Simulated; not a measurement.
# Cs2I2Ag2Br2, r2SCAN: a self-consistent calculation at fixed positions

Program: an electronic-structure code (development build), plane waves with its own PAW datasets. The cell is a known structure type with other elements put in, then strained and with its atoms displaced. It was generated, and needn't be a real material.

## Input

Lengths are in Å, energies in eV and positions fractional. Keys for the starting density, mixing and convergence are left out.

```yaml
crystal:
  lattice:
    - [4.728699, 0.014144, 0.006774]
    - [2.341424, -7.639569, 0.02964]
    - [-0.010711, 0.025608, -7.478841]
  atoms:
    - { symbol: Cs, position: [0.381034, 0.206095, 0.251722] }
    - { symbol: Cs, position: [0.69877, 0.743143, 0.72288] }
    - { symbol: I, position: [0.31543, 0.397307, 0.767549] }
    - { symbol: I, position: [0.700855, 0.635176, 0.256419] }
    - { symbol: Ag, position: [0.83783, 0.235662, 0.742028] }
    - { symbol: Ag, position: [0.138388, 0.776709, 0.236184] }
    - { symbol: Br, position: [0.948427, 0.034605, 0.52125] }
    - { symbol: Br, position: [0.046705, 0.008027, 0.972693] }
kpoints:
  mp_grid: { grid: [4, 3, 3], shift: [0.0, 0.0, 0.5] }
magnetization:
  spin_polarized: false
scf:
  occupations: { method: methfessel_paxton, width: 0.023 }
  lower_state_search: "off"
hamiltonian:
  pseudopotentials: { kind: paw }
  xc: r2scan
basis:
  ecutwfc: 500
```

## Result

- Free energy: -47228.7919 eV per cell, -5903.5990 eV per atom (its zero depends on the PAW datasets)
- Energy extrapolated to zero smearing: -47228.7919 eV per cell
- Valence electrons: 104
- k-points at the start of the run: 19
- Spin: not polarised

Electrons near each atom are the smooth valence density's integral over a sphere (radii in Å: Cs 1.40, I 1.40, Ag 1.40, Br 1.40). The spheres may overlap, only waves up to 11 Å⁻¹ are summed, and the values aren't ionic charges.

| Atom | Electrons |
|---|---|
| Cs 1 | 6.71 |
| Cs 2 | 6.72 |
| I 3 | 15.26 |
| I 4 | 15.22 |
| Ag 5 | 18.45 |
| Ag 6 | 18.11 |
| Br 7 | 6.39 |
| Br 8 | 6.24 |

Long-wave Fourier components of the smooth valence density, as its integral over the cell times exp(-iG·r), in electrons:

| h k l | d, Å | Re | Im |
|---|---|---|---|
| 0 1 0 | 7.646 | -4.24 | 0.77 |
| 0 0 1 | 7.479 | 0.39 | 1.76 |
| 0 1 -1 | 5.365 | -40.6 | 4.29 |
| 0 1 1 | 5.328 | 39.4 | -2.71 |
| 1 0 0 | 4.525 | 12.6 | 3.40 |
| 1 1 0 | 4.510 | 17.4 | 2.30 |
| 1 0 -1 | 3.873 | 8.41 | -6.69 |
| 1 0 1 | 3.870 | -7.74 | -6.36 |
| 1 1 -1 | 3.870 | 5.14 | -3.78 |
| 1 1 1 | 3.854 | -3.37 | 6.01 |
| 0 2 0 | 3.823 | -26.6 | -3.03 |
| 0 0 2 | 3.739 | -52.6 | -1.40 |
| 1 -1 0 | 3.477 | 12.4 | -2.63 |
| 1 2 0 | 3.456 | 19.4 | -6.79 |

This state isn't known to be the ground state.
